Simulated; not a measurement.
# NiO2H2, PBE0: a self-consistent calculation at fixed positions

Program: an electronic-structure code (development build), plane waves with its own PAW datasets. The cell is strained, with displaced atoms. It was generated, and needn't be a real material.

## Input

Lengths are in Å, energies in eV and positions fractional. Keys for the starting density, mixing and convergence are left out.

```yaml
crystal:
  lattice:
    - [3.160283, -0.008092, 0.000652]
    - [-1.58715, 2.731414, -0.000606]
    - [0.00096, -0.000477, 4.701611]
  atoms:
    - { symbol: Ni, position: [0.003589, 0.031252, 0.989362], spin: 2.0 }
    - { symbol: O, position: [0.343705, 0.66737, 0.217438] }
    - { symbol: O, position: [0.655765, 0.323536, 0.808396] }
    - { symbol: H, position: [0.319825, 0.665051, 0.447315] }
    - { symbol: H, position: [0.652584, 0.345843, 0.571583] }
kpoints:
  mp_grid: { grid: [4, 4, 2], shift: [0, 0, 0] }
magnetization:
  spin_polarized: true
scf:
  occupations: { method: fermi_dirac }
hamiltonian:
  pseudopotentials: { kind: paw }
  xc: pbe0
basis:
  ecutwfc: 420
```

## Result

The hybrid ran on the mesh above. Its free energy and density were then corrected to a 7×7×4 mesh, by adding the change that a PBE run showed between the two meshes.

- Free energy: -7004.4175 eV per cell, -1400.8835 eV per atom (its zero depends on the PAW datasets)
- Valence electrons: 32
- k-points at the start of the run: 20
- Spin: collinear
- Total spin moment of the cell: about 2.0 μB

Electrons near each atom are the smooth valence density's integral over a sphere (radii in Å: Ni 1.38, O 0.95, H 0.66). The spheres may overlap, only waves up to 11 Å⁻¹ are summed, and the values aren't ionic charges. The spin moments are the program's own, from other spheres that don't overlap.

| Atom | Electrons | Spin moment, μB |
|---|---|---|
| Ni 1 | 17.72 | 1.70 |
| O 2 | 5.78 | 0.06 |
| O 3 | 5.81 | 0.07 |
| H 4 | 0.81 | 0.00 |
| H 5 | 0.75 | 0.00 |

Long-wave Fourier components of the smooth valence density, as its integral over the cell times exp(-iG·r), in electrons:

| h k l | d, Å | Re | Im |
|---|---|---|---|
| 0 0 1 | 4.702 | 17.4 | 0.83 |
| 1 -1 0 | 2.741 | 8.31 | 2.29 |
| 1 0 0 | 2.728 | 7.73 | -0.34 |
| 0 1 0 | 2.727 | 8.16 | -2.60 |
| 1 -1 1 | 2.368 | 17.4 | 2.29 |
| 1 -1 -1 | 2.367 | 4.59 | 0.87 |
| 1 0 1 | 2.360 | 4.90 | 1.09 |
| 1 0 -1 | 2.360 | 17.1 | -0.58 |
| 0 1 -1 | 2.359 | 4.34 | -3.88 |
| 0 1 1 | 2.359 | 17.6 | -1.86 |
| 0 0 2 | 2.351 | 5.93 | 2.55 |
| 1 -1 2 | 1.785 | 12.9 | 2.07 |
| 1 -1 -2 | 1.784 | 9.31 | 0.38 |
| 1 0 2 | 1.781 | 9.74 | 1.02 |

This state isn't known to be the ground state.
